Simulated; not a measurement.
# Ir4Ce4Ge4, RPBE: a self-consistent calculation at fixed positions

Program: an electronic-structure code (development build), plane waves with its own PAW datasets. The cell is a known structure type with other elements put in, then strained and with its atoms displaced. It was generated, and needn't be a real material.

## Input

Lengths are in Å, energies in eV and positions fractional. Keys for the starting density, mixing and convergence are left out.

```yaml
crystal:
  lattice:
    - [7.429713, -0.01451, -0.1361]
    - [-0.008725, 4.45033, -0.106617]
    - [-0.130457, -0.169963, 7.255145]
  atoms:
    - { symbol: Ir, position: [0.657769, 0.252007, 0.41184] }
    - { symbol: Ir, position: [0.870521, 0.752877, 0.925874] }
    - { symbol: Ir, position: [0.163399, 0.275473, 0.086069] }
    - { symbol: Ir, position: [0.364186, 0.772376, 0.556694] }
    - { symbol: Ce, position: [0.972638, 0.217789, 0.658325] }
    - { symbol: Ce, position: [0.49589, 0.691164, 0.186435] }
    - { symbol: Ce, position: [0.481051, 0.267407, 0.820416] }
    - { symbol: Ce, position: [0.988875, 0.76494, 0.328644] }
    - { symbol: Ge, position: [0.31373, 0.287805, 0.383882] }
    - { symbol: Ge, position: [0.19903, 0.733088, 0.877086] }
    - { symbol: Ge, position: [0.807278, 0.282256, 0.109865] }
    - { symbol: Ge, position: [0.66083, 0.765835, 0.6339] }
kpoints:
  mp_grid: { grid: [3, 4, 3], shift: [0.0, 0.0, 0.5] }
magnetization:
  spin_polarized: false
scf:
  occupations: { method: fermi_dirac }
  lower_state_search: "off"
hamiltonian:
  pseudopotentials: { kind: paw }
  xc: rpbe
basis:
  ecutwfc: 420
```

## Result

- Free energy: -91347.1711 eV per cell, -7612.2643 eV per atom (its zero depends on the PAW datasets)
- Energy extrapolated to zero smearing: -91346.8329 eV per cell
- Valence electrons: 172
- k-points at the start of the run: 19
- Spin: not polarised

Electrons near each atom are the smooth valence density's integral over a sphere (radii in Å: Ir 1.40, Ce 1.40, Ge 1.40). The spheres may overlap, only waves up to 11 Å⁻¹ are summed, and the values aren't ionic charges.

| Atom | Electrons |
|---|---|
| Ir 1 | 16.07 |
| Ir 2 | 16.00 |
| Ir 3 | 16.00 |
| Ir 4 | 16.20 |
| Ce 5 | 9.46 |
| Ce 6 | 9.52 |
| Ce 7 | 9.46 |
| Ce 8 | 9.45 |
| Ge 9 | 13.41 |
| Ge 10 | 13.15 |
| Ge 11 | 13.21 |
| Ge 12 | 13.42 |

Long-wave Fourier components of the smooth valence density, as its integral over the cell times exp(-iG·r), in electrons:

| h k l | d, Å | Re | Im |
|---|---|---|---|
| 1 0 0 | 7.426 | -3.43 | -0.87 |
| 0 0 1 | 7.245 | -1.59 | -2.56 |
| 1 0 -1 | 5.283 | 29.5 | -0.39 |
| 1 0 1 | 5.094 | 27.8 | -1.39 |
| 0 1 0 | 4.447 | -6.66 | 0.16 |
| 0 1 -1 | 3.873 | 23.0 | -7.28 |
| 1 -1 0 | 3.824 | 0.90 | 3.72 |
| 1 1 0 | 3.806 | 3.93 | 2.59 |
| 2 0 0 | 3.713 | -17.4 | 5.80 |
| 0 1 1 | 3.712 | -35.9 | 6.68 |
| 0 0 2 | 3.623 | 14.9 | 1.93 |
| 1 1 -1 | 3.455 | -6.57 | 5.71 |
| 1 -1 1 | 3.413 | 2.61 | -6.59 |
| 2 0 -1 | 3.354 | -3.78 | -3.51 |

This state isn't known to be the ground state.
